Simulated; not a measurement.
# MoCl6K2, r2SCAN: a self-consistent calculation at fixed positions

Program: an electronic-structure code (development build), plane waves with its own PAW datasets. The cell is strained, with displaced atoms. It was generated, and needn't be a real material.

## Input

Lengths are in Å, energies in eV and positions fractional. Keys for the starting density, mixing and convergence are left out.

```yaml
crystal:
  lattice:
    - [0.01517, 5.13615, 5.244592]
    - [5.042889, 0.149216, 5.110546]
    - [5.052603, 5.011817, 0.139502]
  atoms:
    - { symbol: Mo, position: [0.993106, 0.007334, 0.008563] }
    - { symbol: Cl, position: [0.775438, 0.230501, 0.25379] }
    - { symbol: Cl, position: [0.228157, 0.763067, 0.267268] }
    - { symbol: Cl, position: [0.22801, 0.784906, 0.766565] }
    - { symbol: Cl, position: [0.735371, 0.22751, 0.817046] }
    - { symbol: Cl, position: [0.248193, 0.237491, 0.763755] }
    - { symbol: Cl, position: [0.809848, 0.75755, 0.16529] }
    - { symbol: K, position: [0.216314, 0.302814, 0.236212] }
    - { symbol: K, position: [0.723971, 0.75893, 0.756208] }
kpoints:
  mp_grid: { grid: [3, 3, 3], shift: [0.0, 0.5, 0.0] }
magnetization:
  spin_polarized: false
scf:
  occupations: { method: gaussian, width: 0.0277 }
  lower_state_search: "off"
hamiltonian:
  pseudopotentials: { kind: paw }
  xc: r2scan
basis:
  ecutwfc: 500
```

## Result

- Free energy: -14567.1663 eV per cell, -1618.5740 eV per atom (its zero depends on the PAW datasets)
- Energy extrapolated to zero smearing: -14567.1619 eV per cell
- Valence electrons: 74
- k-points at the start of the run: 14
- Spin: not polarised

Electrons near each atom are the smooth valence density's integral over a sphere (radii in Å: Mo 1.40, Cl 1.28, K 1.40). The spheres may overlap, only waves up to 11 Å⁻¹ are summed, and the values aren't ionic charges.

| Atom | Electrons |
|---|---|
| Mo 1 | 12.67 |
| Cl 2 | 6.25 |
| Cl 3 | 6.22 |
| Cl 4 | 6.28 |
| Cl 5 | 6.31 |
| Cl 6 | 6.22 |
| Cl 7 | 6.33 |
| K 8 | 7.79 |
| K 9 | 7.78 |

Long-wave Fourier components of the smooth valence density, as its integral over the cell times exp(-iG·r), in electrons:

| h k l | d, Å | Re | Im |
|---|---|---|---|
| 1 1 1 | 5.945 | 13.2 | -0.94 |
| 1 0 0 | 5.921 | 16.2 | 0.05 |
| 0 0 1 | 5.731 | 18.0 | -0.32 |
| 0 1 0 | 5.715 | 13.4 | -0.17 |
| 1 1 0 | 5.102 | 8.53 | 2.77 |
| 0 1 1 | 5.040 | 7.68 | 2.44 |
| 1 0 1 | 4.994 | 8.50 | -1.77 |
| 2 1 1 | 3.670 | 11.6 | 2.28 |
| 1 2 1 | 3.587 | 11.5 | -2.88 |
| 1 0 -1 | 3.584 | 12.7 | 8.49 |
| 1 1 2 | 3.556 | 11.7 | 6.50 |
| 1 -1 0 | 3.539 | 10.9 | 2.31 |
| 0 1 -1 | 3.476 | 12.3 | -2.97 |
| 2 2 1 | 3.116 | 5.12 | -0.42 |

This state isn't known to be the ground state.
